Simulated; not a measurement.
# Bi2O9SrRu2, a composed functional: a self-consistent calculation at fixed positions

Program: an electronic-structure code (development build), plane waves with its own PAW datasets. The cell is a known structure type with other elements put in, at an estimated volume. It was generated, and needn't be a real material.

## Input

Lengths are in Å, energies in eV and positions fractional. Keys for the starting density, mixing and convergence are left out.

```yaml
crystal:
  lattice:
    - [0.0, 3.867039, 0.0]
    - [3.867039, 0.0, 0.0]
    - [1.93352, 1.93352, -12.379055]
  atoms:
    - { symbol: Bi, position: [0.2007, 0.2007, 0.5986] }
    - { symbol: Bi, position: [0.7993, 0.7993, 0.4014] }
    - { symbol: O, position: [0.5, 0.5, 0.0] }
    - { symbol: O, position: [0.3479, 0.3479, 0.3042] }
    - { symbol: O, position: [0.6521, 0.6521, 0.6958] }
    - { symbol: Sr, position: [0.0, 0.0, 0.0] }
    - { symbol: O, position: [0.75, 0.25, 0.5] }
    - { symbol: O, position: [0.25, 0.75, 0.5] }
    - { symbol: O, position: [0.5756, 0.0756, 0.8488] }
    - { symbol: O, position: [0.0756, 0.5756, 0.8488] }
    - { symbol: O, position: [0.4244, 0.9244, 0.1512] }
    - { symbol: O, position: [0.9244, 0.4244, 0.1512] }
    - { symbol: Ru, position: [0.414, 0.414, 0.172] }
    - { symbol: Ru, position: [0.586, 0.586, 0.828] }
kpoints:
  mp_grid: { grid: [5, 5, 2], shift: [0.0, 0.0, 0.0] }
magnetization:
  spin_polarized: false
scf:
  occupations: { method: fermi_dirac }
  lower_state_search: "off"
hamiltonian:
  pseudopotentials: { kind: paw }
  xc: { exchange: pbe, correlation: pbe }
basis:
  ecutwfc: 420
```

## Result

- Free energy: -45195.5022 eV per cell, -3228.2502 eV per atom (its zero depends on the PAW datasets)
- Energy extrapolated to zero smearing: -45195.2995 eV per cell
- Valence electrons: 126
- k-points at the start of the run: 18
- Spin: not polarised

Electrons near each atom are the smooth valence density's integral over a sphere (radii in Å: Bi 1.40, O 0.95, Sr 1.40, Ru 1.40). The spheres may overlap, only waves up to 11 Å⁻¹ are summed, and the values aren't ionic charges.

| Atom | Electrons |
|---|---|
| Bi 1 | 12.64 |
| Bi 2 | 12.64 |
| O 3 | 5.65 |
| O 4 | 5.84 |
| O 5 | 5.84 |
| Sr 6 | 8.07 |
| O 7 | 5.68 |
| O 8 | 5.68 |
| O 9 | 5.71 |
| O 10 | 5.71 |
| O 11 | 5.71 |
| O 12 | 5.71 |
| Ru 13 | 16.52 |
| Ru 14 | 16.52 |

Long-wave Fourier components of the smooth valence density, as its integral over the cell times exp(-iG·r), in electrons:

| h k l | d, Å | Re | Im |
|---|---|---|---|
| 0 0 1 | 12.379 | 4.71 | 0.00 |
| 0 0 2 | 6.189 | 1.57 | 0.00 |
| 0 0 3 | 4.126 | -27.4 | 0.00 |
| 0 1 0 | 3.821 | -18.3 | 0.00 |
| 0 1 1 | 3.821 | -18.3 | 0.00 |
| 1 0 0 | 3.821 | -18.3 | 0.00 |
| 1 0 1 | 3.821 | -18.3 | 0.00 |
| 0 1 2 | 3.502 | -3.45 | 0.00 |
| 1 0 2 | 3.502 | -3.45 | 0.00 |
| 0 1 -1 | 3.502 | -3.45 | 0.00 |
| 1 0 -1 | 3.502 | -3.45 | 0.00 |
| 0 0 4 | 3.095 | -14.1 | 0.00 |
| 0 1 3 | 3.048 | 32.7 | 0.00 |
| 0 1 -2 | 3.048 | 32.7 | 0.00 |

This state isn't known to be the ground state.
